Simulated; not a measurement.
# Rb2GaCuS4, a composed functional: a self-consistent calculation at fixed positions

Program: an electronic-structure code (development build), plane waves with its own PAW datasets. The cell is a known structure type with other elements put in, at an estimated volume. It was generated, and needn't be a real material.

## Input

Lengths are in Å, energies in eV and positions fractional. Keys for the starting density, mixing and convergence are left out.

```yaml
crystal:
  lattice:
    - [0.0, 6.03638, 0.0]
    - [6.03638, 0.0, 0.0]
    - [3.01819, 3.01819, -5.958767]
  atoms:
    - { symbol: Rb, position: [0.75, 0.25, 0.5] }
    - { symbol: Rb, position: [0.25, 0.75, 0.5] }
    - { symbol: Ga, position: [0.0, 0.0, 0.0] }
    - { symbol: Cu, position: [0.5, 0.5, 0.0] }
    - { symbol: S, position: [0.62745, 0.62745, 0.25288] }
    - { symbol: S, position: [0.37255, 0.88033, 0.74712] }
    - { symbol: S, position: [0.11967, 0.11967, 0.25288] }
    - { symbol: S, position: [0.88033, 0.37255, 0.74712] }
kpoints:
  mp_grid: { grid: [4, 4, 3], shift: [0.0, 0.0, 0.0] }
magnetization:
  spin_polarized: false
scf:
  occupations: { method: fermi_dirac }
  lower_state_search: "off"
hamiltonian:
  pseudopotentials: { kind: paw }
  xc: { exchange: { b88: 0.86, pbe: 0.14 }, correlation: lyp }
basis:
  ecutwfc: 420
```

## Result

- Free energy: -20602.7366 eV per cell, -2575.3421 eV per atom (its zero depends on the PAW datasets)
- Energy extrapolated to zero smearing: -20602.5802 eV per cell
- Valence electrons: 74
- k-points at the start of the run: 17
- Spin: not polarised

Electrons near each atom are the smooth valence density's integral over a sphere (radii in Å: Rb 1.40, Ga 1.40, Cu 1.40, S 1.32). The spheres may overlap, only waves up to 11 Å⁻¹ are summed, and the values aren't ionic charges.

| Atom | Electrons |
|---|---|
| Rb 1 | 7.78 |
| Rb 2 | 7.78 |
| Ga 3 | 11.67 |
| Cu 4 | 18.03 |
| S 5 | 5.26 |
| S 6 | 5.26 |
| S 7 | 5.26 |
| S 8 | 5.26 |

Long-wave Fourier components of the smooth valence density, as its integral over the cell times exp(-iG·r), in electrons:

| h k l | d, Å | Re | Im |
|---|---|---|---|
| 0 0 1 | 5.959 | 14.5 | 0.00 |
| 0 1 0 | 5.385 | -5.70 | 0.00 |
| 0 1 1 | 5.385 | -5.70 | 0.00 |
| 1 0 0 | 5.385 | -5.70 | 0.00 |
| 1 0 1 | 5.385 | -5.70 | 0.00 |
| 1 1 1 | 4.268 | 14.9 | 0.00 |
| 1 -1 0 | 4.268 | 14.9 | 0.00 |
| 1 1 0 | 3.470 | 34.9 | -13.3 |
| 1 1 2 | 3.470 | 34.9 | 13.3 |
| 1 -1 1 | 3.470 | 34.9 | -13.3 |
| 1 -1 -1 | 3.470 | 34.9 | 13.3 |
| 0 1 2 | 3.318 | -5.95 | 0.00 |
| 0 1 -1 | 3.318 | -5.95 | 0.00 |
| 1 0 2 | 3.318 | -5.95 | 0.00 |

This state isn't known to be the ground state.
